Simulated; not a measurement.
# Zn5Tl4, a composed functional: a self-consistent calculation at fixed positions

Program: an electronic-structure code (development build), plane waves with its own PAW datasets. The cell is a known structure type with other elements put in, at an estimated volume, with no exact symmetry. It was generated, and needn't be a real material.

## Input

Lengths are in Å, energies in eV and positions fractional. Keys for the starting density, mixing and convergence are left out.

```yaml
crystal:
  lattice:
    - [-0.10261098, -0.05047099, 3.76585415]
    - [4.93395276, -5.21355884, 1.81087738]
    - [5.27402297, 5.45101806, -2.09445904]
  atoms:
    - { symbol: Zn, position: [0.386407, 0.018773, 0.67975] }
    - { symbol: Zn, position: [0.34199, 0.374221, 0.996348] }
    - { symbol: Zn, position: [0.676186, 0.012851, 0.356664] }
    - { symbol: Zn, position: [0.668078, 0.65715, 0.996523] }
    - { symbol: Tl, position: [0.97922, 0.343766, 0.369766] }
    - { symbol: Tl, position: [0.419697, 0.631991, 0.37475] }
    - { symbol: Tl, position: [0.992596, 0.687525, 0.626529] }
    - { symbol: Tl, position: [0.643941, 0.335781, 0.659161] }
    - { symbol: Zn, position: [0.911783, 0.027003, 0.974054] }
kpoints:
  mp_grid: { grid: [5, 3, 3], shift: [0.5, 0.5, 0.0] }
magnetization:
  spin_polarized: false
scf:
  occupations: { method: fermi_dirac, width: 0.0588 }
  lower_state_search: "off"
hamiltonian:
  pseudopotentials: { kind: paw }
  xc: { exchange: slater, correlation: pbe }
basis:
  ecutwfc: 420
```

## Result

- Free energy: -60263.1444 eV per cell, -6695.9049 eV per atom (its zero depends on the PAW datasets)
- Energy extrapolated to zero smearing: -60263.1252 eV per cell
- Valence electrons: 112
- k-points at the start of the run: 23
- Spin: not polarised

Electrons near each atom are the smooth valence density's integral over a sphere (radii in Å: Zn 1.40, Tl 1.40). The spheres may overlap, only waves up to 11 Å⁻¹ are summed, and the values aren't ionic charges.

| Atom | Electrons |
|---|---|
| Zn 1 | 11.05 |
| Zn 2 | 10.93 |
| Zn 3 | 10.90 |
| Zn 4 | 10.89 |
| Tl 5 | 11.47 |
| Tl 6 | 11.52 |
| Tl 7 | 11.47 |
| Tl 8 | 11.40 |
| Zn 9 | 10.87 |

Long-wave Fourier components of the smooth valence density, as its integral over the cell times exp(-iG·r), in electrons:

| h k l | d, Å | Re | Im |
|---|---|---|---|
| 0 0 1 | 7.516 | -8.67 | 5.02 |
| 0 1 0 | 7.189 | -5.20 | -3.03 |
| 0 1 -1 | 5.302 | 0.10 | -5.24 |
| 0 1 1 | 5.095 | 0.95 | 3.62 |
| 0 0 2 | 3.758 | 15.2 | 6.49 |
| 0 2 0 | 3.594 | 9.49 | -5.10 |
| 1 0 -1 | 3.592 | -3.18 | 2.17 |
| 1 1 -1 | 3.572 | 5.28 | 3.69 |
| 1 0 0 | 3.517 | -8.68 | 11.1 |
| 1 1 0 | 3.468 | -0.02 | 6.06 |
| 0 1 -2 | 3.386 | -10.7 | 2.35 |
| 0 2 -1 | 3.294 | 4.54 | 2.29 |
| 0 1 2 | 3.277 | -6.31 | 4.67 |
| 0 2 1 | 3.193 | 2.78 | -1.69 |

This state isn't known to be the ground state.
